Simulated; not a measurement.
# Ag5Ba2LaS6, LDA: a self-consistent calculation at fixed positions

Program: an electronic-structure code (development build), plane waves with its own PAW datasets. The cell is a known structure type with other elements put in, at an estimated volume, with no exact symmetry. It was generated, and needn't be a real material.

## Input

Lengths are in Å, energies in eV and positions fractional. Keys for the starting density, mixing and convergence are left out.

```yaml
crystal:
  lattice:
    - [0.035192, 4.13094281, -0.0107001]
    - [7.00475772, -2.00759875, -0.06346681]
    - [1.05996774, 0.03609416, -11.17596283]
  atoms:
    - { symbol: Ag, position: [0.014337, 0.058103, 0.753957] }
    - { symbol: Ag, position: [0.970285, 0.952714, 0.247084] }
    - { symbol: Ag, position: [0.983417, 0.012742, 0.994838] }
    - { symbol: Ba, position: [0.241238, 0.520863, 0.303417] }
    - { symbol: Ba, position: [0.787832, 0.459473, 0.705047] }
    - { symbol: La, position: [0.500385, 0.004911, 0.488376] }
    - { symbol: S, position: [0.170908, 0.346944, 0.897946] }
    - { symbol: S, position: [0.839664, 0.674879, 0.093601] }
    - { symbol: S, position: [0.114898, 0.272689, 0.544617] }
    - { symbol: S, position: [0.870997, 0.732621, 0.44019] }
    - { symbol: Ag, position: [0.364402, 0.686018, 0.980064] }
    - { symbol: Ag, position: [0.700375, 0.288967, 0.052939] }
    - { symbol: S, position: [0.41834, 0.815496, 0.743436] }
    - { symbol: S, position: [0.597484, 0.168345, 0.262864] }
kpoints:
  mp_grid: { grid: [5, 3, 2], shift: [0.5, 0.0, 0.0] }
magnetization:
  spin_polarized: false
scf:
  occupations: { method: fermi_dirac, width: 0.0606 }
  lower_state_search: "off"
hamiltonian:
  pseudopotentials: { kind: paw }
  xc: lda
basis:
  ecutwfc: 420
```

## Result

- Free energy: -60157.4298 eV per cell, -4296.9593 eV per atom (its zero depends on the PAW datasets)
- Energy extrapolated to zero smearing: -60157.4298 eV per cell
- Valence electrons: 162
- k-points at the start of the run: 16
- Spin: not polarised

Electrons near each atom are the smooth valence density's integral over a sphere (radii in Å: Ag 1.40, Ba 1.40, La 1.40, S 1.32). The spheres may overlap, only waves up to 11 Å⁻¹ are summed, and the values aren't ionic charges.

| Atom | Electrons |
|---|---|
| Ag 1 | 18.04 |
| Ag 2 | 18.11 |
| Ag 3 | 18.11 |
| Ba 4 | 7.38 |
| Ba 5 | 7.40 |
| La 6 | 8.23 |
| S 7 | 5.35 |
| S 8 | 5.40 |
| S 9 | 5.37 |
| S 10 | 5.38 |
| Ag 11 | 18.14 |
| Ag 12 | 18.07 |
| S 13 | 5.22 |
| S 14 | 5.42 |

Long-wave Fourier components of the smooth valence density, as the integral over the cell of the density times exp(-iG·r), in electrons:

| h k l | d, Å | Re | Im |
|---|---|---|---|
| 0 0 1 | 11.165 | 37.0 | -3.90 |
| 0 1 0 | 6.984 | 30.7 | -3.94 |
| 0 1 1 | 6.219 | 5.69 | -1.06 |
| 0 1 -1 | 5.662 | -5.21 | 0.37 |
| 0 0 2 | 5.582 | 10.2 | -1.82 |
| 0 1 2 | 4.600 | -24.0 | 4.03 |
| 0 1 -2 | 4.155 | -2.38 | -0.17 |
| 1 0 0 | 3.978 | 28.4 | 6.26 |
| 1 -1 0 | 3.944 | 17.0 | 12.1 |
| 1 0 1 | 3.789 | 14.6 | 5.54 |
| 1 -1 -1 | 3.748 | 12.8 | 5.62 |
| 0 0 3 | 3.722 | 31.3 | -8.08 |
| 1 0 -1 | 3.708 | -5.03 | 1.97 |
| 1 -1 1 | 3.690 | -7.96 | 10.1 |

This state isn't known to be the ground state.
